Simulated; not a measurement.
# CoF6Mg, PBE with spin-orbit coupling: a self-consistent calculation at fixed positions

Program: an electronic-structure code (development build), plane waves with its own PAW datasets. The cell is a known structure type with other elements put in, then strained and with its atoms displaced. It was generated, and needn't be a real material.

## Input

Lengths are in Å, energies in eV and positions fractional. Keys for the starting density, mixing and convergence are left out.

```yaml
crystal:
  lattice:
    - [5.001161, -0.011957, -0.018001]
    - [-2.510935, 4.327399, 0.018314]
    - [-0.008588, -2.87169, 4.276635]
  atoms:
    - { symbol: Co, position: [0.997103, 0.991976, 0.994226], spin: 3, spin_axis: [-0.0613, 0.3408, -0.93814] }
    - { symbol: F, position: [0.239211, 0.898659, 0.760932] }
    - { symbol: F, position: [0.856167, 0.102442, 0.759602] }
    - { symbol: F, position: [0.657009, 0.520514, 0.755273] }
    - { symbol: F, position: [0.75427, 0.09906, 0.24966] }
    - { symbol: F, position: [0.141623, 0.889355, 0.238443] }
    - { symbol: F, position: [0.358114, 0.489475, 0.246519] }
    - { symbol: Mg, position: [0.502646, 0.000661, 0.499902] }
kpoints:
  mp_grid: { grid: [5, 5, 4], shift: [0.0, 0.5, 0.0] }
magnetization:
  noncollinear: true
  spin_orbit: true
scf:
  occupations: { method: fermi_dirac }
hamiltonian:
  pseudopotentials: { kind: paw_fr }
  xc: pbe
basis:
  ecutwfc: 420
```

## Result

- Free energy: -11902.1260 eV per cell, -1487.7657 eV per atom (its zero depends on the PAW datasets)
- Energy extrapolated to zero smearing: -11902.0466 eV per cell
- Valence electrons: 69
- k-points at the start of the run: 100
- Spin: spinor wavefunctions
- Total spin moment of the cell: about (-1.0, 0.0, 0.0) μB

Electrons near each atom are the smooth valence density's integral over a sphere (radii in Å: Co 1.39, F 0.96, Mg 1.40). The spheres may overlap, only waves up to 11 Å⁻¹ are summed, and the values aren't ionic charges. The spin moments are the program's own, under a smooth weight round each atom that overlaps its neighbours', so an atom can show some of a neighbour's spin and they needn't add up to the total.

| Atom | Electrons | Spin moment (x, y, z), μB |
|---|---|---|
| Co 1 | 18.30 | -0.73, 0.03, -0.01 |
| F 2 | 6.73 | -0.10, 0.00, 0.00 |
| F 3 | 6.72 | -0.09, 0.00, 0.00 |
| F 4 | 6.73 | -0.10, 0.00, 0.00 |
| F 5 | 6.72 | -0.07, 0.00, 0.00 |
| F 6 | 6.72 | -0.08, 0.00, 0.00 |
| F 7 | 6.70 | -0.07, 0.00, 0.00 |
| Mg 8 | 10.43 | -0.01, 0.00, 0.00 |

Long-wave Fourier components of the smooth valence density, as its integral over the cell times exp(-iG·r), in electrons:

| h k l | d, Å | Re | Im |
|---|---|---|---|
| 0 0 1 | 4.283 | 7.63 | 0.44 |
| 1 -1 0 | 4.120 | 7.42 | -0.54 |
| 0 1 -1 | 4.091 | 7.39 | 0.38 |
| 1 0 0 | 4.089 | 6.92 | 0.80 |
| 0 1 0 | 3.593 | 27.7 | 1.31 |
| 1 0 -1 | 3.591 | 27.9 | -1.41 |
| 1 -1 1 | 3.581 | 27.5 | -0.27 |
| 1 -1 -1 | 2.592 | 12.1 | -1.46 |
| 0 1 -2 | 2.573 | 11.7 | -1.17 |
| 1 0 1 | 2.572 | 12.3 | 0.73 |
| 1 -2 1 | 2.502 | 5.90 | -0.40 |
| 2 -1 0 | 2.501 | 3.71 | -0.69 |
| 1 1 -1 | 2.491 | 4.88 | 0.45 |
| 0 1 1 | 2.213 | 3.93 | 1.27 |

This state isn't known to be the ground state.
